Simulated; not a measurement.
# Mg7O8, PBE +U: a self-consistent calculation at fixed positions

Program: an electronic-structure code (development build), plane waves with its own PAW datasets. The cell is a crystal's, with a point defect. It was generated, and needn't be a real material. It carries a charge of -1 e.

## Input

Lengths are in Å, energies in eV and positions fractional. Keys for the starting density, mixing and convergence are left out.

```yaml
crystal:
  lattice:
    - [0.0, 4.24344335, 4.24344335]
    - [4.24344335, 0.0, 4.24344335]
    - [4.24344335, 4.24344335, 0.0]
  atoms:
    - { symbol: Mg, position: [0.012966925, 0.987033075, 0.513180398] }
    - { symbol: Mg, position: [0.012966925, 0.513180398, 0.987033075] }
    - { symbol: Mg, position: [0.0, 0.5, 0.5] }
    - { symbol: Mg, position: [0.5, 0.0, 0.0] }
    - { symbol: Mg, position: [0.486819602, 0.987033075, 0.513180398] }
    - { symbol: Mg, position: [0.486819602, 0.513180398, 0.987033075] }
    - { symbol: Mg, position: [0.486925903, 0.513074097, 0.513074097] }
    - { symbol: O, position: [0.25, 0.25, 0.25] }
    - { symbol: O, position: [0.247958942, 0.247958942, 0.752041058] }
    - { symbol: O, position: [0.247958942, 0.752041058, 0.247958942] }
    - { symbol: O, position: [0.247958942, 0.752041058, 0.752041058] }
    - { symbol: O, position: [0.752041058, 0.247958942, 0.247958942], spin: 1.0 }
    - { symbol: O, position: [0.752041058, 0.247958942, 0.752041058] }
    - { symbol: O, position: [0.752041058, 0.752041058, 0.247958942] }
    - { symbol: O, position: [0.75, 0.75, 0.75] }
kpoints:
  mp_grid: { grid: [4, 4, 4], shift: [0.0, 0.0, 0.0] }
magnetization:
  spin_polarized: true
scf:
  occupations: { method: gaussian, width: 0.0207 }
hamiltonian:
  pseudopotentials: { kind: paw }
  xc: pbe
  hubbard:
    projectors: all-electron-ortho-atomic
    sites: [{ species: O, l: p, u_eff: 5.23 }]
basis:
  ecutwfc: 420
total_charge: -1
```

## Result

- Free energy: -18004.6574 eV per cell, -1200.3105 eV per atom (its zero depends on the PAW datasets)
- Energy extrapolated to zero smearing: -18004.6574 eV per cell
- Valence electrons: 119
- k-points at the start of the run: 13
- Spin: collinear
- Total spin moment of the cell: about 1.0 μB

Electrons near each atom are the smooth valence density's integral over a sphere (radii in Å: Mg 1.40, O 0.95). The spheres may overlap, only waves up to 11 Å⁻¹ are summed, and the values aren't ionic charges. The spin moments are the program's own, from other spheres that don't overlap.

| Atom | Electrons | Spin moment, μB |
|---|---|---|
| Mg 1 | 9.65 | 0.00 |
| Mg 2 | 9.65 | 0.00 |
| Mg 3 | 9.62 | 0.00 |
| Mg 4 | 9.62 | 0.00 |
| Mg 5 | 9.65 | 0.00 |
| Mg 6 | 9.65 | 0.00 |
| Mg 7 | 9.67 | 0.00 |
| O 8 | 5.86 | 0.00 |
| O 9 | 5.80 | 0.03 |
| O 10 | 5.80 | 0.03 |
| O 11 | 5.89 | 0.00 |
| O 12 | 5.50 | 0.81 |
| O 13 | 5.80 | 0.03 |
| O 14 | 5.80 | 0.03 |
| O 15 | 5.86 | 0.00 |

Long-wave Fourier components of the smooth valence density, as the integral over the cell of the density times exp(-iG·r), in electrons:

| h k l | d, Å | Re | Im |
|---|---|---|---|
| 0 0 1 | 4.900 | -7.87 | 3.74 |
| 0 1 0 | 4.900 | -7.87 | 3.74 |
| 1 0 0 | 4.900 | -7.87 | -3.74 |
| 1 1 1 | 4.900 | -7.87 | 3.74 |
| 0 1 1 | 4.243 | -7.65 | -1.29 |
| 1 0 1 | 4.243 | -8.01 | 0.00 |
| 1 1 0 | 4.243 | -8.01 | 0.00 |
| 0 1 -1 | 3.001 | -6.96 | 0.00 |
| 1 0 -1 | 3.001 | -7.14 | 1.17 |
| 1 1 2 | 3.001 | -7.14 | -1.17 |
| 1 2 1 | 3.001 | -7.14 | -1.17 |
| 1 -1 0 | 3.001 | -7.14 | 1.17 |
| 2 1 1 | 3.001 | -6.96 | 0.00 |
| 0 1 2 | 2.559 | -6.46 | -0.61 |

This state isn't known to be the ground state.
